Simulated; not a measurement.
# Pb2Ti2O6, r2SCAN: a self-consistent calculation at fixed positions

Program: an electronic-structure code (development build), plane waves with its own PAW datasets. The cell matches entry 9011193 of the Crystallography Open Database, at 0.996 times its volume per atom.

## Input

Lengths are in Å, energies in eV and positions fractional. Keys for the starting density, mixing and convergence are left out.

```yaml
crystal:
  lattice:
    - [3.96484982, 0.0, 0.0]
    - [0.0, 3.96484982, 0.0]
    - [0.0, 0.0, 7.92969964]
  atoms:
    - { symbol: Pb, position: [0.0, 0.0, 0.0] }
    - { symbol: Pb, position: [0.0, 0.0, 0.5] }
    - { symbol: Ti, position: [0.5, 0.5, 0.25] }
    - { symbol: Ti, position: [0.5, 0.5, 0.75] }
    - { symbol: O, position: [0.5, 0.5, 0.0] }
    - { symbol: O, position: [0.5, 0.5, 0.5] }
    - { symbol: O, position: [0.5, 0.0, 0.25] }
    - { symbol: O, position: [0.5, 0.0, 0.75] }
    - { symbol: O, position: [0.0, 0.5, 0.25] }
    - { symbol: O, position: [0.0, 0.5, 0.75] }
kpoints:
  mp_grid: { grid: [5, 5, 3], shift: [0.5, 0.5, 0.0] }
magnetization:
  spin_polarized: true
scf:
  occupations: { method: fermi_dirac, width: 0.0606 }
hamiltonian:
  pseudopotentials: { kind: paw }
  xc: r2scan
basis:
  ecutwfc: 500
```

## Result

- Free energy: -32271.4911 eV per cell, -3227.1491 eV per atom (its zero depends on the PAW datasets)
- Energy extrapolated to zero smearing: -32271.4911 eV per cell
- Valence electrons: 88
- k-points at the start of the run: 12
- Spin: collinear, with every site's spin moment under 0.01 μB

Electrons near each atom are the smooth valence density's integral over a sphere (radii in Å: Pb 1.40, Ti 1.40, O 0.95). The spheres may overlap, only waves up to 11 Å⁻¹ are summed, and the values aren't ionic charges.

| Atom | Electrons |
|---|---|
| Pb 1 | 11.76 |
| Pb 2 | 11.76 |
| Ti 3 | 11.74 |
| Ti 4 | 11.74 |
| O 5 | 5.72 |
| O 6 | 5.72 |
| O 7 | 5.72 |
| O 8 | 5.72 |
| O 9 | 5.72 |
| O 10 | 5.72 |

Long-wave Fourier components of the smooth valence density, as its integral over the cell times exp(-iG·r), in electrons:

| h k l | d, Å | Re | Im |
|---|---|---|---|
| 0 0 2 | 3.965 | -8.70 | 0.00 |
| 0 1 0 | 3.965 | -8.70 | 0.00 |
| 1 0 0 | 3.965 | -8.70 | 0.00 |
| 0 1 2 | 2.804 | 18.7 | 0.00 |
| 0 1 -2 | 2.804 | 18.7 | 0.00 |
| 1 0 2 | 2.804 | 18.7 | 0.00 |
| 1 0 -2 | 2.804 | 18.7 | 0.00 |
| 1 1 0 | 2.804 | 18.7 | 0.00 |
| 1 -1 0 | 2.804 | 18.7 | 0.00 |
| 1 1 2 | 2.289 | 21.2 | 0.00 |
| 1 1 -2 | 2.289 | 21.2 | 0.00 |
| 1 -1 2 | 2.289 | 21.2 | 0.00 |
| 1 -1 -2 | 2.289 | 21.2 | 0.00 |
| 0 0 4 | 1.982 | 35.9 | 0.00 |

This state isn't known to be the ground state.
